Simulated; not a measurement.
# SeCa, BLYP: a self-consistent calculation at fixed positions

Program: an electronic-structure code (development build), plane waves with its own PAW datasets. The cell is a known structure type with other elements put in, at an estimated volume, with no exact symmetry. It was generated, and needn't be a real material.

## Input

Lengths are in Å, energies in eV and positions fractional. Keys for the starting density, mixing and convergence are left out.

```yaml
crystal:
  lattice:
    - [-0.04949384, 2.8796787, 3.00303907]
    - [2.76187566, 0.00078279, 2.95276244]
    - [2.86646714, 2.93399455, -0.10380869]
  atoms:
    - { symbol: Se, position: [0.019431, 0.950172, 0.006039] }
    - { symbol: Ca, position: [0.504733, 0.459521, 0.532873] }
kpoints:
  mp_grid: { grid: [5, 5, 5], shift: [0.0, 0.5, 0.0] }
magnetization:
  spin_polarized: false
scf:
  occupations: { method: fermi_dirac }
  lower_state_search: "off"
hamiltonian:
  pseudopotentials: { kind: paw }
  xc: blyp
basis:
  ecutwfc: 420
```

## Result

- Free energy: -7306.9404 eV per cell, -3653.4702 eV per atom (its zero depends on the PAW datasets)
- Energy extrapolated to zero smearing: -7306.9404 eV per cell
- Valence electrons: 26
- k-points at the start of the run: 63
- Spin: not polarised

Electrons near each atom are the smooth valence density's integral over a sphere (radii in Å: Se 1.40, Ca 1.40). The spheres may overlap, only waves up to 11 Å⁻¹ are summed, and the values aren't ionic charges.

| Atom | Electrons |
|---|---|
| Se 1 | 15.20 |
| Ca 2 | 8.49 |

Long-wave Fourier components of the smooth valence density, as its integral over the cell times exp(-iG·r), in electrons:

| h k l | d, Å | Re | Im |
|---|---|---|---|
| 0 0 1 | 3.474 | 5.87 | 0.84 |
| 1 0 0 | 3.389 | 5.59 | -1.27 |
| 1 1 1 | 3.317 | 5.48 | 1.68 |
| 0 1 0 | 3.312 | 5.23 | 2.07 |
| 1 1 0 | 3.026 | 16.4 | 3.37 |
| 1 0 1 | 2.906 | 15.9 | -2.99 |
| 0 1 1 | 2.836 | 15.5 | 3.14 |
| 1 0 -1 | 2.125 | 12.1 | -0.01 |
| 0 1 -1 | 2.114 | 11.2 | 4.55 |
| 2 1 1 | 2.078 | 11.9 | 0.21 |
| 1 1 2 | 2.049 | 11.5 | 0.22 |
| 1 2 1 | 2.017 | 10.5 | 4.50 |
| 1 -1 0 | 2.011 | 10.5 | -4.29 |
| 1 1 -1 | 1.847 | 4.03 | 0.28 |

This state isn't known to be the ground state.
